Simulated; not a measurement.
# Si4Er4LiRhF6, PBE: a self-consistent calculation at fixed positions

Program: an electronic-structure code (development build), plane waves with its own PAW datasets. The cell is a stack of two films. It was generated, and needn't be a real material.

## Input

Lengths are in Å, energies in eV and positions fractional. Keys for the starting density, mixing and convergence are left out.

```yaml
crystal:
  lattice:
    - [4.45382, -0.011758, -0.087678]
    - [2.214757, 4.721838, -0.135054]
    - [-0.232959, -0.234497, 12.306484]
  atoms:
    - { symbol: Si, position: [0.87248, 0.509319, 0.076861] }
    - { symbol: Si, position: [0.863786, 0.517595, 0.382598] }
    - { symbol: Si, position: [0.044821, 0.175413, 0.225747] }
    - { symbol: Si, position: [0.043229, 0.173079, 0.536689] }
    - { symbol: Er, position: [0.596745, 0.053355, 0.077201] }
    - { symbol: Er, position: [0.59939, 0.060242, 0.380586] }
    - { symbol: Er, position: [0.311202, 0.63704, 0.229327] }
    - { symbol: Er, position: [0.32225, 0.624718, 0.535286] }
    - { symbol: Li, position: [0.058362, 0.854462, 0.943759] }
    - { symbol: Rh, position: [0.740654, 0.516445, 0.76266] }
    - { symbol: F, position: [0.034004, 0.495135, 0.675208] }
    - { symbol: F, position: [0.44356, 0.824851, 0.676475] }
    - { symbol: F, position: [0.687685, 0.231532, 0.676006] }
    - { symbol: F, position: [0.411867, 0.549394, 0.850956] }
    - { symbol: F, position: [0.997604, 0.213704, 0.850467] }
    - { symbol: F, position: [0.758812, 0.806532, 0.84998] }
kpoints:
  mp_grid: { grid: [5, 4, 2], shift: [0.0, 0.0, 0.5] }
magnetization:
  spin_polarized: false
scf:
  occupations: { method: fermi_dirac }
  lower_state_search: "off"
hamiltonian:
  pseudopotentials: { kind: paw }
  xc: pbe
basis:
  ecutwfc: 420
```

## Result

- Free energy: -62344.9758 eV per cell, -3896.5610 eV per atom (its zero depends on the PAW datasets)
- Energy extrapolated to zero smearing: -62343.8910 eV per cell
- Valence electrons: 166
- k-points at the start of the run: 20
- Spin: not polarised

Electrons near each atom are the smooth valence density's integral over a sphere (radii in Å: Si 1.40, Er 1.40, Li 1.40, Rh 1.40, F 0.96). The spheres may overlap, only waves up to 11 Å⁻¹ are summed, and the values aren't ionic charges.

| Atom | Electrons |
|---|---|
| Si 1 | 3.32 |
| Si 2 | 3.56 |
| Si 3 | 3.59 |
| Si 4 | 3.23 |
| Er 5 | 20.12 |
| Er 6 | 20.17 |
| Er 7 | 20.18 |
| Er 8 | 20.17 |
| Li 9 | 3.26 |
| Rh 10 | 18.28 |
| F 11 | 6.90 |
| F 12 | 6.76 |
| F 13 | 6.72 |
| F 14 | 6.80 |
| F 15 | 6.72 |
| F 16 | 6.78 |

Long-wave Fourier components of the smooth valence density, as its integral over the cell times exp(-iG·r), in electrons:

| h k l | d, Å | Re | Im |
|---|---|---|---|
| 0 0 1 | 12.293 | -10.3 | 4.66 |
| 0 0 2 | 6.146 | -18.0 | -4.44 |
| 0 1 0 | 4.725 | -10.6 | 14.2 |
| 0 1 -1 | 4.468 | 12.6 | 19.4 |
| 0 1 1 | 4.355 | 11.6 | -31.4 |
| 0 0 3 | 4.098 | -10.1 | -12.7 |
| 1 0 0 | 4.037 | -34.8 | 7.55 |
| 1 1 0 | 4.017 | 12.6 | 17.0 |
| 1 1 -1 | 3.878 | -45.1 | -2.10 |
| 1 0 -1 | 3.857 | 22.5 | -0.91 |
| 0 1 -2 | 3.818 | 18.3 | -12.9 |
| 1 0 1 | 3.814 | -9.68 | 31.7 |
| 1 1 1 | 3.762 | 19.6 | -1.95 |
| 0 1 2 | 3.678 | 28.2 | 3.05 |

This state isn't known to be the ground state.
